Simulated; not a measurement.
# As3Rb9B, a composed functional: a self-consistent calculation at fixed positions

Program: an electronic-structure code (development build), plane waves with its own PAW datasets. The system is an isolated atom, molecule or cluster in a periodic box.

## Input

Lengths are in Å, energies in eV and positions fractional. Keys for the starting density, mixing and convergence are left out.

```yaml
crystal:
  lattice:
    - [18.017011, 0.0, 0.0]
    - [0.0, 18.017011, 0.0]
    - [0.0, 0.0, 18.017011]
  atoms:
    - { symbol: As, position: [0.315163274, 0.470556753, 0.639011227] }
    - { symbol: Rb, position: [0.38115682, 0.639269617, 0.57829703] }
    - { symbol: Rb, position: [0.322592927, 0.435510119, 0.448077218] }
    - { symbol: Rb, position: [0.474755447, 0.585986508, 0.335440238] }
    - { symbol: Rb, position: [0.492570347, 0.535046634, 0.690934009] }
    - { symbol: Rb, position: [0.644732868, 0.384570245, 0.57829703] }
    - { symbol: As, position: [0.672337949, 0.5, 0.396154436] }
    - { symbol: As, position: [0.5, 0.5, 0.5] }
    - { symbol: B, position: [0.586168975, 0.500560339, 0.448077218] }
    - { symbol: Rb, position: [0.527605081, 0.384570245, 0.317857406] }
    - { symbol: Rb, position: [0.434006454, 0.331287136, 0.560714198] }
    - { symbol: Rb, position: [0.586168975, 0.690209491, 0.448077218] }
    - { symbol: Rb, position: [0.697582502, 0.585986508, 0.560714198] }
kpoints:
  mp_grid: { grid: [1, 1, 1], shift: [0.0, 0.0, 0.0] }
magnetization:
  spin_polarized: false
scf:
  occupations: { method: gaussian, width: 0.0329 }
  lower_state_search: "off"
hamiltonian:
  pseudopotentials: { kind: paw }
  xc: { exchange: { rpbe: 0.26, b88: 0.74 }, correlation: pbe }
basis:
  ecutwfc: 420
```

## Result

- Free energy: -44257.3406 eV per cell, -3404.4108 eV per atom (its zero depends on the PAW datasets)
- Energy extrapolated to zero smearing: -44257.3245 eV per cell
- Valence electrons: 129
- k-points at the start of the run: 1
- Spin: not polarised

Electrons near each atom are the smooth valence density's integral over a sphere (radii in Å: As 1.40, Rb 1.40, B 1.15). The spheres may overlap, only waves up to 11 Å⁻¹ are summed, and the values aren't ionic charges.

| Atom | Electrons |
|---|---|
| As 1 | 13.73 |
| Rb 2 | 7.46 |
| Rb 3 | 7.46 |
| Rb 4 | 7.46 |
| Rb 5 | 7.46 |
| Rb 6 | 7.45 |
| As 7 | 14.26 |
| As 8 | 14.35 |
| B 9 | 3.18 |
| Rb 10 | 7.45 |
| Rb 11 | 7.46 |
| Rb 12 | 7.46 |
| Rb 13 | 7.46 |

Long-wave Fourier components of the smooth valence density, as its integral over the cell times exp(-iG·r), in electrons:

| h k l | d, Å | Re | Im |
|---|---|---|---|
| 0 0 1 | 18.017 | -98.4 | 3.44 |
| 0 1 0 | 18.017 | -105 | 0.27 |
| 1 0 0 | 18.017 | -89.9 | 2.85 |
| 0 1 1 | 12.740 | 80.5 | -4.54 |
| 0 1 -1 | 12.740 | 78.0 | 2.29 |
| 1 0 1 | 12.740 | 83.9 | -3.24 |
| 1 0 -1 | 12.740 | 50.9 | -6.36 |
| 1 1 0 | 12.740 | 65.4 | -2.52 |
| 1 -1 0 | 12.740 | 77.9 | -0.86 |
| 1 1 1 | 10.402 | -62.7 | 4.49 |
| 1 1 -1 | 10.402 | -31.0 | 5.12 |
| 1 -1 1 | 10.402 | -73.3 | 1.67 |
| 1 -1 -1 | 10.402 | -44.9 | 3.49 |
| 0 0 2 | 9.008 | 35.9 | -5.61 |

This state isn't known to be the ground state.
